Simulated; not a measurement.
# SmO, a composed functional: a self-consistent calculation at fixed positions

Program: an electronic-structure code (development build), plane waves with its own PAW datasets. The cell is a known structure type with other elements put in, then strained and with its atoms displaced. It was generated, and needn't be a real material.

## Input

Lengths are in Å, energies in eV and positions fractional. Keys for the starting density, mixing and convergence are left out.

```yaml
crystal:
  lattice:
    - [-0.009967, 2.48597, 2.431572]
    - [2.456635, -0.036121, 2.457725]
    - [2.437797, 2.493286, -0.017284]
  atoms:
    - { symbol: Sm, position: [0.945409, 0.03924, 0.025823] }
    - { symbol: O, position: [0.400307, 0.582846, 0.561331] }
kpoints:
  mp_grid: { grid: [6, 6, 6], shift: [0.0, 0.5, 0.5] }
magnetization:
  spin_polarized: false
scf:
  occupations: { method: fermi_dirac, width: 0.1112 }
  lower_state_search: standard
hamiltonian:
  pseudopotentials: { kind: paw }
  xc: { exchange: r2scan, correlation: pbe }
basis:
  ecutwfc: 500
```

## Result

- Free energy: -8824.3778 eV per cell, -4412.1889 eV per atom (its zero depends on the PAW datasets)
- Energy extrapolated to zero smearing: -8824.3239 eV per cell
- Valence electrons: 22
- k-points at the start of the run: 108
- Spin: not polarised

Electrons near each atom are the smooth valence density's integral over a sphere (radii in Å: Sm 1.40, O 0.95). The spheres may overlap, only waves up to 11 Å⁻¹ are summed, and the values aren't ionic charges.

| Atom | Electrons |
|---|---|
| Sm 1 | 13.92 |
| O 2 | 5.73 |

Long-wave Fourier components of the smooth valence density, as its integral over the cell times exp(-iG·r), in electrons:

| h k l | d, Å | Re | Im |
|---|---|---|---|
| 0 1 0 | 2.884 | 4.31 | 0.14 |
| 0 0 1 | 2.855 | 4.14 | 0.31 |
| 1 0 0 | 2.844 | 4.25 | 0.22 |
| 1 1 1 | 2.829 | 4.03 | 0.66 |
| 1 0 1 | 2.507 | 10.9 | 2.24 |
| 1 1 0 | 2.453 | 10.8 | 1.08 |
| 0 1 1 | 2.452 | 8.81 | -5.84 |
| 0 1 -1 | 1.769 | 6.45 | -0.67 |
| 1 -1 0 | 1.763 | 4.27 | 4.46 |
| 1 1 2 | 1.743 | 5.67 | -2.37 |
| 2 1 1 | 1.738 | 5.96 | 1.87 |
| 1 2 1 | 1.737 | 5.30 | -2.91 |
| 1 0 -1 | 1.731 | 4.56 | 3.87 |
| 1 -1 1 | 1.518 | 1.16 | -0.11 |

This state isn't known to be the ground state.
